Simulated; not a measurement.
# OsO2K2Br4, a composed functional: a self-consistent calculation at fixed positions

Program: an electronic-structure code (development build), plane waves with its own PAW datasets. The cell is a known structure type with other elements put in, then strained and with its atoms displaced. It was generated, and needn't be a real material.

## Input

Lengths are in Å, energies in eV and positions fractional. Keys for the starting density, mixing and convergence are left out.

```yaml
crystal:
  lattice:
    - [-3.572358, 3.736126, 4.574326]
    - [3.554148, -3.750928, 4.571603]
    - [3.436133, 3.614703, -4.586151]
  atoms:
    - { symbol: Os, position: [0.011736, 0.00428, 0.004885] }
    - { symbol: O, position: [0.220027, 0.27663, 0.038807] }
    - { symbol: O, position: [0.780909, 0.775926, 0.001807] }
    - { symbol: K, position: [0.734597, 0.261785, 0.514567] }
    - { symbol: K, position: [0.270061, 0.792565, 0.540465] }
    - { symbol: Br, position: [0.246244, 0.240063, 0.470112] }
    - { symbol: Br, position: [0.226806, 0.78886, 0.002424] }
    - { symbol: Br, position: [0.770369, 0.765429, 0.531194] }
    - { symbol: Br, position: [0.8036, 0.246264, 0.024145] }
kpoints:
  mp_grid: { grid: [2, 2, 2], shift: [0, 0, 0] }
magnetization:
  spin_polarized: false
scf:
  occupations: { method: gaussian, width: 0.0137 }
hamiltonian:
  pseudopotentials: { kind: paw }
  xc: { exchange: pbesol, correlation: pbesol, exx: { coeff: 0.143 } }
basis:
  ecutwfc: 420
```

## Result

The hybrid ran on the mesh above. Its free energy and density were then corrected to a 3×3×4 mesh, by adding the change that a PBEsol run showed between the two meshes.

- Free energy: -26415.8974 eV per cell, -2935.0997 eV per atom (its zero depends on the PAW datasets)
- Valence electrons: 74
- k-points at the start of the run: 8
- Spin: not polarised

Electrons near each atom are the smooth valence density's integral over a sphere (radii in Å: Os 1.40, O 0.95, K 1.40, Br 1.40). The spheres may overlap, only waves up to 11 Å⁻¹ are summed, and the values aren't ionic charges.

| Atom | Electrons |
|---|---|
| Os 1 | 15.19 |
| O 2 | 5.39 |
| O 3 | 5.38 |
| K 4 | 7.80 |
| K 5 | 7.80 |
| Br 6 | 6.29 |
| Br 7 | 6.38 |
| Br 8 | 6.23 |
| Br 9 | 6.30 |

Long-wave Fourier components of the smooth valence density, as its integral over the cell times exp(-iG·r), in electrons:

| h k l | d, Å | Re | Im |
|---|---|---|---|
| 0 1 -1 | 5.737 | 17.8 | -0.13 |
| 1 0 0 | 5.718 | 17.2 | -1.20 |
| 1 0 -1 | 5.563 | 20.0 | -0.09 |
| 0 1 0 | 5.541 | 16.7 | -0.82 |
| 1 -1 0 | 5.162 | 10.2 | -1.54 |
| 0 0 1 | 4.969 | 9.75 | -0.19 |
| 1 1 -1 | 4.573 | 7.83 | -2.07 |
| 1 -1 1 | 3.673 | 17.4 | 0.13 |
| 1 -1 -1 | 3.493 | 15.6 | 5.70 |
| 2 0 -1 | 3.424 | 13.0 | -0.62 |
| 0 2 -1 | 3.422 | 12.0 | 0.55 |
| 1 1 -2 | 3.374 | 12.3 | 0.78 |
| 1 1 0 | 3.356 | 11.1 | -2.32 |
| 1 -2 1 | 3.108 | 5.71 | -0.85 |

This state isn't known to be the ground state.
